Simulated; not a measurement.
# BaF6Cr, r2SCAN: a self-consistent calculation at fixed positions

Program: an electronic-structure code (development build), plane waves with its own PAW datasets. The cell is strained, with displaced atoms. It was generated, and needn't be a real material.

## Input

Lengths are in Å, energies in eV and positions fractional. Keys for the starting density, mixing and convergence are left out.

```yaml
crystal:
  lattice:
    - [3.81386, 2.0589, 2.287945]
    - [-3.730953, 1.90141, 2.300297]
    - [-0.094937, -4.125272, 2.440805]
  atoms:
    - { symbol: Ba, position: [0.508771, 0.49801, 0.491319] }
    - { symbol: F, position: [0.251702, 0.883339, 0.250687] }
    - { symbol: F, position: [0.258465, 0.248632, 0.894881] }
    - { symbol: F, position: [0.897921, 0.262332, 0.241283] }
    - { symbol: F, position: [0.731086, 0.115471, 0.747437] }
    - { symbol: F, position: [0.09862, 0.747591, 0.729652] }
    - { symbol: F, position: [0.72146, 0.766326, 0.099507] }
    - { symbol: Cr, position: [0.980613, 0.008568, 0.979863] }
kpoints:
  mp_grid: { grid: [4, 4, 4], shift: [0.5, 0.5, 0.0] }
magnetization:
  spin_polarized: true
scf:
  occupations: { method: fermi_dirac }
hamiltonian:
  pseudopotentials: { kind: paw }
  xc: r2scan
basis:
  ecutwfc: 500
```

## Result

- Free energy: -14214.4695 eV per cell, -1776.8087 eV per atom (its zero depends on the PAW datasets)
- Energy extrapolated to zero smearing: -14214.4624 eV per cell
- Valence electrons: 66
- k-points at the start of the run: 32
- Spin: collinear
- Total spin moment of the cell: about 2.0 μB

Electrons near each atom are the smooth valence density's integral over a sphere (radii in Å: Ba 1.40, F 0.96, Cr 1.40). The spheres may overlap, only waves up to 11 Å⁻¹ are summed, and the values aren't ionic charges. The spin moments are the program's own, from other spheres that don't overlap.

| Atom | Electrons | Spin moment, μB |
|---|---|---|
| Ba 1 | 7.30 | 0.00 |
| F 2 | 6.73 | -0.01 |
| F 3 | 6.81 | 0.01 |
| F 4 | 6.77 | 0.04 |
| F 5 | 6.79 | 0.01 |
| F 6 | 6.74 | 0.03 |
| F 7 | 6.81 | 0.01 |
| Cr 8 | 15.93 | 1.51 |

Long-wave Fourier components of the smooth valence density, as its integral over the cell times exp(-iG·r), in electrons:

| h k l | d, Å | Re | Im |
|---|---|---|---|
| 1 0 0 | 4.723 | 13.3 | 1.60 |
| 0 0 1 | 4.716 | 14.7 | 1.16 |
| 0 1 0 | 4.634 | 14.9 | -0.58 |
| 1 -1 0 | 3.770 | 10.4 | 1.96 |
| 1 0 -1 | 3.644 | 11.0 | 0.24 |
| 0 1 -1 | 3.515 | 11.5 | -2.93 |
| 0 1 1 | 3.129 | 16.3 | 0.08 |
| 1 0 1 | 3.097 | 13.3 | 2.72 |
| 1 -1 -1 | 2.995 | 12.5 | 2.30 |
| 1 1 0 | 2.982 | 14.3 | 0.54 |
| 1 -1 1 | 2.896 | 15.9 | 4.72 |
| 1 1 -1 | 2.749 | 14.4 | -0.73 |
| 2 0 0 | 2.361 | -6.03 | -0.43 |
| 0 0 2 | 2.358 | -6.61 | 0.41 |

This state isn't known to be the ground state.
